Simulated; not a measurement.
# Ni2Na2F6, r2SCAN: a self-consistent calculation at fixed positions

Program: an electronic-structure code (development build), plane waves with its own PAW datasets. The cell matches entry 2300484 of the Crystallography Open Database, at 1.044 times its volume per atom.

## Input

Lengths are in Å, energies in eV and positions fractional. Keys for the starting density, mixing and convergence are left out.

```yaml
crystal:
  lattice:
    - [3.073383, 0.0, 0.0]
    - [1.536691, -5.099681, 0.0]
    - [0.0, 0.0, -7.501148]
  atoms:
    - { symbol: Ni, position: [0.0, 0.0, 0.0], spin: 2.0 }
    - { symbol: Ni, position: [0.0, 0.0, 0.5], spin: -2.0 }
    - { symbol: Na, position: [0.254, 0.492, 0.75] }
    - { symbol: Na, position: [0.746, 0.508, 0.25] }
    - { symbol: F, position: [0.9276, 0.1448, 0.75] }
    - { symbol: F, position: [0.0724, 0.8552, 0.25] }
    - { symbol: F, position: [0.6273, 0.7454, 0.9424] }
    - { symbol: F, position: [0.3727, 0.2546, 0.4424] }
    - { symbol: F, position: [0.3727, 0.2546, 0.0576] }
    - { symbol: F, position: [0.6273, 0.7454, 0.5576] }
kpoints:
  mp_grid: { grid: [6, 4, 3], shift: [0.0, 0.0, 0.0] }
magnetization:
  spin_polarized: true
scf:
  occupations: { method: tetrahedron }
hamiltonian:
  pseudopotentials: { kind: paw }
  xc: r2scan
basis:
  ecutwfc: 500
```

## Result

- Free energy: -19534.4242 eV per cell, -1953.4424 eV per atom (its zero depends on the PAW datasets)
- Valence electrons: 96
- k-points at the start of the run: 38
- Spin: collinear
- Total spin moment of the cell: about 0.0 μB

Electrons near each atom are the smooth valence density's integral over a sphere (radii in Å: Ni 1.38, Na 1.40, F 0.96). The spheres may overlap, only waves up to 11 Å⁻¹ are summed, and the values aren't ionic charges. The spin moments are the program's own, from other spheres that don't overlap.

| Atom | Electrons | Spin moment, μB |
|---|---|---|
| Ni 1 | 17.43 | 1.72 |
| Ni 2 | 17.43 | -1.72 |
| Na 3 | 8.28 | 0.00 |
| Na 4 | 8.28 | 0.00 |
| F 5 | 6.76 | 0.00 |
| F 6 | 6.76 | 0.00 |
| F 7 | 6.74 | 0.07 |
| F 8 | 6.74 | -0.07 |
| F 9 | 6.74 | 0.07 |
| F 10 | 6.74 | -0.07 |

Long-wave Fourier components of the smooth valence density, as its integral over the cell times exp(-iG·r), in electrons:

| h k l | d, Å | Re | Im |
|---|---|---|---|
| 0 1 0 | 5.100 | 23.4 | 0.00 |
| 0 1 1 | 4.217 | 1.80 | 0.00 |
| 0 1 -1 | 4.217 | -1.80 | 0.00 |
| 0 0 2 | 3.751 | 20.8 | 0.00 |
| 0 1 2 | 3.021 | 32.9 | 0.00 |
| 0 1 -2 | 3.021 | 32.9 | 0.00 |
| 1 0 0 | 2.943 | 20.8 | 0.00 |
| 1 1 0 | 2.943 | 20.8 | 0.00 |
| 1 0 1 | 2.739 | 2.90 | 0.00 |
| 1 0 -1 | 2.739 | -2.90 | 0.00 |
| 1 1 1 | 2.739 | -2.90 | 0.00 |
| 1 1 -1 | 2.739 | 2.90 | 0.00 |
| 0 2 0 | 2.550 | 14.7 | 0.00 |
| 0 2 1 | 2.414 | 8.42 | 0.00 |

This state isn't known to be the ground state.
